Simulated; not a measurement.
# In4Au2Zr2, revPBE: a self-consistent calculation at fixed positions

Program: an electronic-structure code (development build), plane waves with its own PAW datasets. The cell is a known structure type with other elements put in, then strained and with its atoms displaced. It was generated, and needn't be a real material.

## Input

Lengths are in Å, energies in eV and positions fractional. Keys for the starting density, mixing and convergence are left out.

```yaml
crystal:
  lattice:
    - [4.409565, -0.047681, 0.072343]
    - [2.260932, -5.261324, 0.120565]
    - [-0.120429, 0.119302, -7.356266]
  atoms:
    - { symbol: In, position: [0.359771, 0.268246, 0.9537] }
    - { symbol: In, position: [0.62819, 0.733909, 0.444761] }
    - { symbol: In, position: [0.635913, 0.737886, 0.052671] }
    - { symbol: In, position: [0.356176, 0.272722, 0.553082] }
    - { symbol: Au, position: [0.783508, 0.425838, 0.746268] }
    - { symbol: Au, position: [0.217659, 0.57654, 0.247377] }
    - { symbol: Zr, position: [0.078007, 0.84597, 0.750681] }
    - { symbol: Zr, position: [0.922515, 0.146653, 0.252757] }
kpoints:
  mp_grid: { grid: [5, 4, 3], shift: [0.5, 0.0, 0.0] }
magnetization:
  spin_polarized: false
scf:
  occupations: { method: fermi_dirac }
  lower_state_search: "off"
hamiltonian:
  pseudopotentials: { kind: paw }
  xc: revpbe
basis:
  ecutwfc: 420
```

## Result

- Free energy: -57112.6049 eV per cell, -7139.0756 eV per atom (its zero depends on the PAW datasets)
- Energy extrapolated to zero smearing: -57112.5008 eV per cell
- Valence electrons: 114
- k-points at the start of the run: 31
- Spin: not polarised

Electrons near each atom are the smooth valence density's integral over a sphere (radii in Å: In 1.40, Au 1.40, Zr 1.40). The spheres may overlap, only waves up to 11 Å⁻¹ are summed, and the values aren't ionic charges.

| Atom | Electrons |
|---|---|
| In 1 | 11.62 |
| In 2 | 11.62 |
| In 3 | 11.62 |
| In 4 | 11.62 |
| Au 5 | 18.03 |
| Au 6 | 18.06 |
| Zr 7 | 9.84 |
| Zr 8 | 9.85 |

Long-wave Fourier components of the smooth valence density, as its integral over the cell times exp(-iG·r), in electrons:

| h k l | d, Å | Re | Im |
|---|---|---|---|
| 0 0 1 | 7.351 | -0.04 | -0.59 |
| 0 1 0 | 5.235 | -22.3 | 0.55 |
| 0 1 -1 | 4.329 | -12.1 | 0.94 |
| 0 1 1 | 4.201 | 13.0 | -0.28 |
| 1 1 0 | 4.092 | -4.00 | -0.07 |
| 1 0 0 | 4.032 | -4.73 | -0.81 |
| 0 0 2 | 3.675 | -13.5 | -1.17 |
| 1 1 -1 | 3.642 | -12.4 | 1.24 |
| 1 0 -1 | 3.561 | 11.2 | -0.90 |
| 1 1 1 | 3.513 | 10.9 | 0.78 |
| 1 0 1 | 3.510 | -11.2 | 0.38 |
| 0 1 -2 | 3.054 | 12.3 | -1.83 |
| 0 1 2 | 2.964 | 10.8 | 0.29 |
| 1 1 -2 | 2.794 | -31.4 | -0.41 |

This state isn't known to be the ground state.
